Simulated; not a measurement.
# ReCl4H, a composed functional: a self-consistent calculation at fixed positions

Program: an electronic-structure code (development build), plane waves with its own PAW datasets. The cell is a known structure type with other elements put in, then strained and with its atoms displaced. It was generated, and needn't be a real material.

## Input

Lengths are in Å, energies in eV and positions fractional. Keys for the starting density, mixing and convergence are left out.

```yaml
crystal:
  lattice:
    - [8.470611, -0.170167, -0.07193]
    - [-0.152485, 8.450002, -0.135849]
    - [-0.047442, -0.072713, 4.0622]
  atoms:
    - { symbol: Re, position: [0.023789, 0.003043, 0.998936], spin: 2.0 }
    - { symbol: Cl, position: [0.055641, 0.273322, 0.059408], spin: 0.0 }
    - { symbol: Cl, position: [0.733018, 0.055896, 0.079363], spin: 0.0 }
    - { symbol: Cl, position: [0.267492, 0.931823, 0.066878], spin: 0.0 }
    - { symbol: H, position: [0.007396, 0.985783, 0.576695], spin: 0.0 }
    - { symbol: Cl, position: [0.928764, 0.727243, 0.041805], spin: 0.0 }
kpoints:
  mp_grid: { grid: [2, 2, 5], shift: [0, 0, 0] }
magnetization:
  spin_polarized: true
scf:
  occupations: { method: gaussian, width: 0.1224 }
hamiltonian:
  pseudopotentials: { kind: paw }
  xc:
    exchange: pbe
    correlation: pbe
    exx: { coeff: 0.302, omega: 0.103 }
basis:
  ecutwfc: 420
```

## Result

- Free energy: -15207.6242 eV per cell, -2534.6040 eV per atom (its zero depends on the PAW datasets)
- Energy extrapolated to zero smearing: -15207.6242 eV per cell
- Valence electrons: 44
- k-points at the start of the run: 12
- Spin: collinear
- Total spin moment of the cell: about 2.0 μB

Electrons near each atom are the smooth valence density's integral over a sphere (radii in Å: Re 1.40, Cl 1.28, H 0.66). The spheres may overlap, only waves up to 11 Å⁻¹ are summed, and the values aren't ionic charges. The spin moments are the program's own, from other spheres that don't overlap.

| Atom | Electrons | Spin moment, μB |
|---|---|---|
| Re 1 | 13.38 | 0.71 |
| Cl 2 | 6.20 | 0.05 |
| Cl 3 | 6.13 | 0.06 |
| Cl 4 | 6.27 | 0.06 |
| H 5 | 0.66 | -0.03 |
| Cl 6 | 6.14 | 0.05 |

Long-wave Fourier components of the smooth valence density, as its integral over the cell times exp(-iG·r), in electrons:

| h k l | d, Å | Re | Im |
|---|---|---|---|
| 1 0 0 | 8.465 | 24.7 | -1.25 |
| 0 1 0 | 8.441 | 24.4 | 0.30 |
| 1 -1 0 | 6.096 | 10.6 | -1.30 |
| 1 1 0 | 5.865 | 10.2 | -1.96 |
| 2 0 0 | 4.232 | 7.94 | -2.58 |
| 0 2 0 | 4.221 | 8.68 | 0.22 |
| 0 0 1 | 4.060 | 27.1 | -6.62 |
| 2 -1 0 | 3.843 | 8.08 | -2.17 |
| 1 -2 0 | 3.837 | -5.57 | -1.15 |
| 2 1 0 | 3.726 | -5.97 | -4.00 |
| 1 2 0 | 3.720 | 8.72 | -1.64 |
| 0 1 -1 | 3.709 | 15.6 | 2.99 |
| 1 0 -1 | 3.691 | 15.4 | 0.56 |
| 1 0 1 | 3.631 | 15.8 | -2.67 |

This state isn't known to be the ground state.
